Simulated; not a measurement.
# Tb4In2Sb4, r2SCAN: a self-consistent calculation at fixed positions

Program: an electronic-structure code (development build), plane waves with its own PAW datasets. The cell is disordered. It was generated, and needn't be a real material.

## Input

Lengths are in Å, energies in eV and positions fractional. Keys for the starting density, mixing and convergence are left out.

```yaml
crystal:
  lattice:
    - [7.182577, -0.479413, 1.074358]
    - [0.781824, 6.346144, -0.624746]
    - [0.867968, -0.825544, 6.374723]
  atoms:
    - { symbol: Tb, position: [0.387126, 0.341017, 0.452489] }
    - { symbol: Tb, position: [0.189895, 0.509175, 0.083535] }
    - { symbol: Tb, position: [0.750068, 0.797112, 0.110608] }
    - { symbol: Tb, position: [0.64822, 0.30138, 0.879155] }
    - { symbol: In, position: [0.742376, 0.784092, 0.629974] }
    - { symbol: In, position: [0.790669, 0.411523, 0.299533] }
    - { symbol: Sb, position: [0.002731, 0.19318, 0.477616] }
    - { symbol: Sb, position: [0.384235, 0.986246, 0.704309] }
    - { symbol: Sb, position: [0.01406, 0.107014, 0.936212] }
    - { symbol: Sb, position: [0.315397, 0.950243, 0.135005] }
kpoints:
  mp_grid: { grid: [3, 3, 3], shift: [0.0, 0.5, 0.0] }
magnetization:
  spin_polarized: false
scf:
  occupations: { method: fermi_dirac }
  lower_state_search: standard
hamiltonian:
  pseudopotentials: { kind: paw }
  xc: r2scan
basis:
  ecutwfc: 500
```

## Result

- Free energy: -77025.9617 eV per cell, -7702.5962 eV per atom (its zero depends on the PAW datasets)
- Energy extrapolated to zero smearing: -77025.6230 eV per cell
- Valence electrons: 162
- k-points at the start of the run: 14
- Spin: not polarised

Electrons near each atom are the smooth valence density's integral over a sphere (radii in Å: Tb 1.40, In 1.40, Sb 1.40). The spheres may overlap, only waves up to 11 Å⁻¹ are summed, and the values aren't ionic charges.

| Atom | Electrons |
|---|---|
| Tb 1 | 16.89 |
| Tb 2 | 16.89 |
| Tb 3 | 16.83 |
| Tb 4 | 16.88 |
| In 5 | 11.56 |
| In 6 | 11.83 |
| Sb 7 | 13.27 |
| Sb 8 | 13.33 |
| Sb 9 | 13.36 |
| Sb 10 | 13.27 |

Long-wave Fourier components of the smooth valence density, as its integral over the cell times exp(-iG·r), in electrons:

| h k l | d, Å | Re | Im |
|---|---|---|---|
| 1 0 0 | 6.936 | -3.01 | 4.03 |
| 0 1 0 | 6.253 | 7.12 | -23.0 |
| 0 0 1 | 6.055 | 15.9 | -8.84 |
| 1 0 1 | 5.443 | 0.40 | -8.97 |
| 0 1 -1 | 4.945 | -2.04 | -5.10 |
| 1 1 0 | 4.910 | -10.9 | -9.74 |
| 1 -1 0 | 4.418 | 12.9 | -1.47 |
| 1 -1 1 | 4.375 | -8.90 | 0.04 |
| 1 0 -1 | 4.004 | 13.1 | 11.3 |
| 0 1 1 | 3.928 | 9.81 | 31.4 |
| 1 1 1 | 3.881 | 9.49 | 11.7 |
| 1 1 -1 | 3.750 | 6.15 | -2.54 |
| 2 0 1 | 3.497 | -11.1 | -9.30 |
| 2 0 0 | 3.468 | -25.5 | 10.2 |

This state isn't known to be the ground state.
